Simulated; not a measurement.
# ZnPtC6N6, a composed functional: a self-consistent calculation at fixed positions

Program: an electronic-structure code (development build), plane waves with its own PAW datasets. The cell matches entry 4100930 of the Crystallography Open Database, at 1.020 times its volume per atom.

## Input

Lengths are in Å, energies in eV and positions fractional. Keys for the starting density, mixing and convergence are left out.

```yaml
crystal:
  lattice:
    - [0.0, 5.29515916, 5.29515916]
    - [5.29515916, 0.0, 5.29515916]
    - [5.29515916, 5.29515916, 0.0]
  atoms:
    - { symbol: Zn, position: [0.5, 0.5, 0.5] }
    - { symbol: Pt, position: [0.0, 0.0, 0.0] }
    - { symbol: C, position: [0.1929, 0.1929, 0.8071] }
    - { symbol: C, position: [0.8071, 0.8071, 0.1929] }
    - { symbol: C, position: [0.8071, 0.1929, 0.1929] }
    - { symbol: C, position: [0.1929, 0.8071, 0.8071] }
    - { symbol: C, position: [0.1929, 0.8071, 0.1929] }
    - { symbol: C, position: [0.8071, 0.1929, 0.8071] }
    - { symbol: "N", position: [0.2957, 0.2957, 0.7043] }
    - { symbol: "N", position: [0.7043, 0.7043, 0.2957] }
    - { symbol: "N", position: [0.7043, 0.2957, 0.2957] }
    - { symbol: "N", position: [0.2957, 0.7043, 0.7043] }
    - { symbol: "N", position: [0.2957, 0.7043, 0.2957] }
    - { symbol: "N", position: [0.7043, 0.2957, 0.7043] }
kpoints:
  mp_grid: { grid: [3, 3, 3], shift: [0.0, 0.0, 0.0] }
magnetization:
  spin_polarized: false
scf:
  occupations: { method: fermi_dirac }
  lower_state_search: "off"
hamiltonian:
  pseudopotentials: { kind: paw }
  xc:
    exchange: { pbe: { weight: 1.0, kappa: 0.835, mu: 0.2596 } }
    correlation: pbe
basis:
  ecutwfc: 420
```

## Result

- Free energy: -19754.0863 eV per cell, -1411.0062 eV per atom (its zero depends on the PAW datasets)
- Energy extrapolated to zero smearing: -19754.0863 eV per cell
- Valence electrons: 84
- k-points at the start of the run: 4
- Spin: not polarised

Electrons near each atom are the smooth valence density's integral over a sphere (radii in Å: Zn 1.40, Pt 1.40, C 1.06, N 1.02). The spheres may overlap, only waves up to 11 Å⁻¹ are summed, and the values aren't ionic charges.

| Atom | Electrons |
|---|---|
| Zn 1 | 11.28 |
| Pt 2 | 17.62 |
| C 3 | 4.95 |
| C 4 | 4.95 |
| C 5 | 4.95 |
| C 6 | 4.95 |
| C 7 | 4.95 |
| C 8 | 4.95 |
| N 9 | 5.51 |
| N 10 | 5.51 |
| N 11 | 5.51 |
| N 12 | 5.51 |
| N 13 | 5.51 |
| N 14 | 5.51 |

Long-wave Fourier components of the smooth valence density, as its integral over the cell times exp(-iG·r), in electrons:

| h k l | d, Å | Re | Im |
|---|---|---|---|
| 0 0 1 | 6.114 | 4.31 | 0.00 |
| 0 1 0 | 6.114 | 4.31 | 0.00 |
| 1 0 0 | 6.114 | 4.31 | 0.00 |
| 1 1 1 | 6.114 | 4.31 | 0.00 |
| 0 1 1 | 5.295 | 43.7 | 0.00 |
| 1 0 1 | 5.295 | 43.7 | 0.00 |
| 1 1 0 | 5.295 | 43.7 | 0.00 |
| 0 1 -1 | 3.744 | 13.9 | 0.00 |
| 1 0 -1 | 3.744 | 13.9 | 0.00 |
| 1 1 2 | 3.744 | 13.9 | 0.00 |
| 1 2 1 | 3.744 | 13.9 | 0.00 |
| 1 -1 0 | 3.744 | 13.9 | 0.00 |
| 2 1 1 | 3.744 | 13.9 | 0.00 |
| 0 1 2 | 3.193 | 3.20 | 0.00 |

This state isn't known to be the ground state.
